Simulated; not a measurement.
# Zn2Cl6, r2SCAN: a self-consistent calculation at fixed positions

Program: an electronic-structure code (development build), plane waves with its own PAW datasets. The cell is a known structure type with other elements put in, at an estimated volume. It was generated, and needn't be a real material.

## Input

Lengths are in Å, energies in eV and positions fractional. Keys for the starting density, mixing and convergence are left out.

```yaml
crystal:
  lattice:
    - [3.596796, 6.229832, 0.0]
    - [-3.596796, 6.229832, 0.0]
    - [0.0, 0.0, 4.082446]
  atoms:
    - { symbol: Zn, position: [0.3333, 0.3334, 0.25] }
    - { symbol: Zn, position: [0.6666, 0.6667, 0.75] }
    - { symbol: Cl, position: [0.3882, 0.9136, 0.25] }
    - { symbol: Cl, position: [0.0864, 0.3018, 0.75] }
    - { symbol: Cl, position: [0.6982, 0.3882, 0.25] }
    - { symbol: Cl, position: [0.6118, 0.0864, 0.75] }
    - { symbol: Cl, position: [0.9136, 0.6982, 0.25] }
    - { symbol: Cl, position: [0.3018, 0.6118, 0.75] }
kpoints:
  mp_grid: { grid: [3, 3, 5], shift: [0.0, 0.0, 0.0] }
magnetization:
  spin_polarized: false
scf:
  occupations: { method: fermi_dirac, width: 0.0109 }
  lower_state_search: "off"
hamiltonian:
  pseudopotentials: { kind: paw }
  xc: r2scan
basis:
  ecutwfc: 500
```

## Result

- Free energy: -13155.5752 eV per cell, -1644.4469 eV per atom (its zero depends on the PAW datasets)
- Energy extrapolated to zero smearing: -13155.5697 eV per cell
- Valence electrons: 66
- k-points at the start of the run: 15
- Spin: not polarised

Electrons near each atom are the smooth valence density's integral over a sphere (radii in Å: Zn 1.40, Cl 1.28). The spheres may overlap, only waves up to 11 Å⁻¹ are summed, and the values aren't ionic charges.

| Atom | Electrons |
|---|---|
| Zn 1 | 10.57 |
| Zn 2 | 10.57 |
| Cl 3 | 6.06 |
| Cl 4 | 6.06 |
| Cl 5 | 6.06 |
| Cl 6 | 6.06 |
| Cl 7 | 6.06 |
| Cl 8 | 6.06 |

Long-wave Fourier components of the smooth valence density, as its integral over the cell times exp(-iG·r), in electrons:

| h k l | d, Å | Re | Im |
|---|---|---|---|
| 0 1 0 | 6.230 | -13.3 | 0.00 |
| 1 0 0 | 6.230 | -13.3 | 0.00 |
| 1 1 0 | 6.230 | -13.3 | 0.00 |
| 1 -1 0 | 3.597 | 8.28 | 0.01 |
| 2 1 0 | 3.597 | 8.28 | 0.01 |
| 1 2 0 | 3.597 | 8.28 | -0.01 |
| 0 1 1 | 3.415 | -8.56 | 0.00 |
| 0 1 -1 | 3.415 | 8.56 | 0.00 |
| 1 0 1 | 3.415 | -8.56 | 0.00 |
| 1 0 -1 | 3.415 | 8.56 | 0.00 |
| 1 1 1 | 3.415 | 8.57 | 0.00 |
| 1 1 -1 | 3.415 | -8.57 | 0.00 |
| 0 2 0 | 3.115 | -9.53 | 0.01 |
| 2 0 0 | 3.115 | -9.53 | -0.01 |

This state isn't known to be the ground state.
